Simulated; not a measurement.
# Mo2Al2Sr3, PBE: a self-consistent calculation at fixed positions

Program: an electronic-structure code (development build), plane waves with its own PAW datasets. The cell is disordered. It was generated, and needn't be a real material.

## Input

Lengths are in Å, energies in eV and positions fractional. Keys for the starting density, mixing and convergence are left out.

```yaml
crystal:
  lattice:
    - [5.554605, -0.611285, -0.141617]
    - [0.23719, 5.973628, 1.087358]
    - [-1.283739, -0.963678, 5.781852]
  atoms:
    - { symbol: Mo, position: [0.589955, 0.806964, 0.837136] }
    - { symbol: Mo, position: [0.347433, 0.450324, 0.516481] }
    - { symbol: Al, position: [0.978708, 0.285997, 0.171806] }
    - { symbol: Al, position: [0.769289, 0.682521, 0.468933] }
    - { symbol: Sr, position: [0.118029, 0.817144, 0.174066] }
    - { symbol: Sr, position: [0.442579, 0.265504, 0.016337] }
    - { symbol: Sr, position: [0.855271, 0.219298, 0.630142] }
kpoints:
  mp_grid: { grid: [4, 3, 3], shift: [0.0, 0.5, 0.5] }
magnetization:
  spin_polarized: false
scf:
  occupations: { method: fermi_dirac, width: 0.0905 }
  lower_state_search: "off"
hamiltonian:
  pseudopotentials: { kind: paw }
  xc: pbe
basis:
  ecutwfc: 420
```

## Result

- Free energy: -21612.3436 eV per cell, -3087.4777 eV per atom (its zero depends on the PAW datasets)
- Energy extrapolated to zero smearing: -21612.1928 eV per cell
- Valence electrons: 64
- k-points at the start of the run: 19
- Spin: not polarised

Electrons near each atom are the smooth valence density's integral over a sphere (radii in Å: Mo 1.40, Al 1.40, Sr 1.40). The spheres may overlap, only waves up to 11 Å⁻¹ are summed, and the values aren't ionic charges.

| Atom | Electrons |
|---|---|
| Mo 1 | 12.31 |
| Mo 2 | 12.45 |
| Al 3 | 2.09 |
| Al 4 | 1.94 |
| Sr 5 | 8.14 |
| Sr 6 | 8.19 |
| Sr 7 | 8.18 |

Long-wave Fourier components of the smooth valence density, as its integral over the cell times exp(-iG·r), in electrons:

| h k l | d, Å | Re | Im |
|---|---|---|---|
| 0 1 0 | 6.060 | -4.58 | -1.03 |
| 0 0 1 | 5.854 | -0.71 | 7.17 |
| 1 0 0 | 5.439 | -11.2 | -2.94 |
| 1 0 -1 | 4.509 | 6.84 | 12.5 |
| 0 1 -1 | 4.232 | 11.2 | 5.79 |
| 1 -1 0 | 4.205 | 7.52 | 9.68 |
| 0 1 1 | 4.189 | 11.9 | 7.96 |
| 1 1 0 | 3.907 | 3.38 | 7.47 |
| 1 -1 -1 | 3.713 | 13.0 | -11.6 |
| 1 0 1 | 3.609 | -14.0 | -6.17 |
| 1 1 -1 | 3.528 | -15.1 | 2.89 |
| 1 -1 1 | 3.179 | -16.5 | -8.27 |
| 0 2 0 | 3.030 | -12.3 | 12.0 |
| 1 1 1 | 3.028 | -0.68 | -8.49 |

This state isn't known to be the ground state.
